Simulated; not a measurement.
# Cr2F11K2Cs, r2SCAN: a self-consistent calculation at fixed positions

Program: an electronic-structure code (development build), plane waves with its own PAW datasets. The cell is a known structure type with other elements put in, at an estimated volume. It was generated, and needn't be a real material.

## Input

Lengths are in Å, energies in eV and positions fractional. Keys for the starting density, mixing and convergence are left out.

```yaml
crystal:
  lattice:
    - [0.0, 6.096229, 0.0]
    - [6.096229, 0.0, 0.0]
    - [3.048114, 3.048114, -7.600127]
  atoms:
    - { symbol: Cr, position: [0.6258, 0.6258, 0.7484] }
    - { symbol: Cr, position: [0.3742, 0.3742, 0.2516] }
    - { symbol: F, position: [0.5865, 0.5865, 0.269] }
    - { symbol: F, position: [0.5865, 0.1445, 0.269] }
    - { symbol: F, position: [0.1445, 0.1445, 0.269] }
    - { symbol: F, position: [0.1445, 0.5865, 0.269] }
    - { symbol: F, position: [0.4135, 0.8555, 0.731] }
    - { symbol: F, position: [0.4135, 0.4135, 0.731] }
    - { symbol: F, position: [0.8555, 0.4135, 0.731] }
    - { symbol: F, position: [0.8555, 0.8555, 0.731] }
    - { symbol: F, position: [0.2485, 0.2485, 0.503] }
    - { symbol: F, position: [0.7515, 0.7515, 0.497] }
    - { symbol: F, position: [0.5, 0.5, 0.0] }
    - { symbol: K, position: [0.75, 0.25, 0.5] }
    - { symbol: K, position: [0.25, 0.75, 0.5] }
    - { symbol: Cs, position: [0.0, 0.0, 0.0] }
kpoints:
  mp_grid: { grid: [3, 3, 3], shift: [0.0, 0.0, 0.0] }
magnetization:
  spin_polarized: false
scf:
  occupations: { method: gaussian, width: 0.0774 }
  lower_state_search: "off"
hamiltonian:
  pseudopotentials: { kind: paw }
  xc: r2scan
basis:
  ecutwfc: 500
```

## Result

- Free energy: -24455.3110 eV per cell, -1528.4569 eV per atom (its zero depends on the PAW datasets)
- Energy extrapolated to zero smearing: -24455.2775 eV per cell
- Valence electrons: 132
- k-points at the start of the run: 6
- Spin: not polarised

Electrons near each atom are the smooth valence density's integral over a sphere (radii in Å: Cr 1.40, F 0.96, K 1.40, Cs 1.40). The spheres may overlap, only waves up to 11 Å⁻¹ are summed, and the values aren't ionic charges.

| Atom | Electrons |
|---|---|
| Cr 1 | 14.18 |
| Cr 2 | 14.18 |
| F 3 | 6.69 |
| F 4 | 6.69 |
| F 5 | 6.69 |
| F 6 | 6.69 |
| F 7 | 6.69 |
| F 8 | 6.69 |
| F 9 | 6.69 |
| F 10 | 6.69 |
| F 11 | 6.68 |
| F 12 | 6.68 |
| F 13 | 6.74 |
| K 14 | 7.83 |
| K 15 | 7.83 |
| Cs 16 | 6.67 |

Long-wave Fourier components of the smooth valence density, as its integral over the cell times exp(-iG·r), in electrons:

| h k l | d, Å | Re | Im |
|---|---|---|---|
| 0 0 1 | 7.600 | -22.3 | 0.00 |
| 0 1 0 | 5.658 | -23.2 | 0.00 |
| 0 1 1 | 5.658 | -23.2 | 0.00 |
| 1 0 0 | 5.658 | -23.2 | 0.00 |
| 1 0 1 | 5.658 | -23.2 | 0.00 |
| 1 -1 0 | 4.311 | 34.3 | 0.00 |
| 1 1 1 | 4.311 | 34.3 | 0.00 |
| 0 1 2 | 3.897 | 20.4 | 0.00 |
| 0 1 -1 | 3.897 | 20.4 | 0.00 |
| 1 0 2 | 3.897 | 20.4 | 0.00 |
| 1 0 -1 | 3.897 | 20.4 | 0.00 |
| 0 0 2 | 3.800 | -33.1 | 0.00 |
| 1 -1 1 | 3.750 | 9.80 | 0.00 |
| 1 -1 -1 | 3.750 | 9.80 | 0.00 |

This state isn't known to be the ground state.
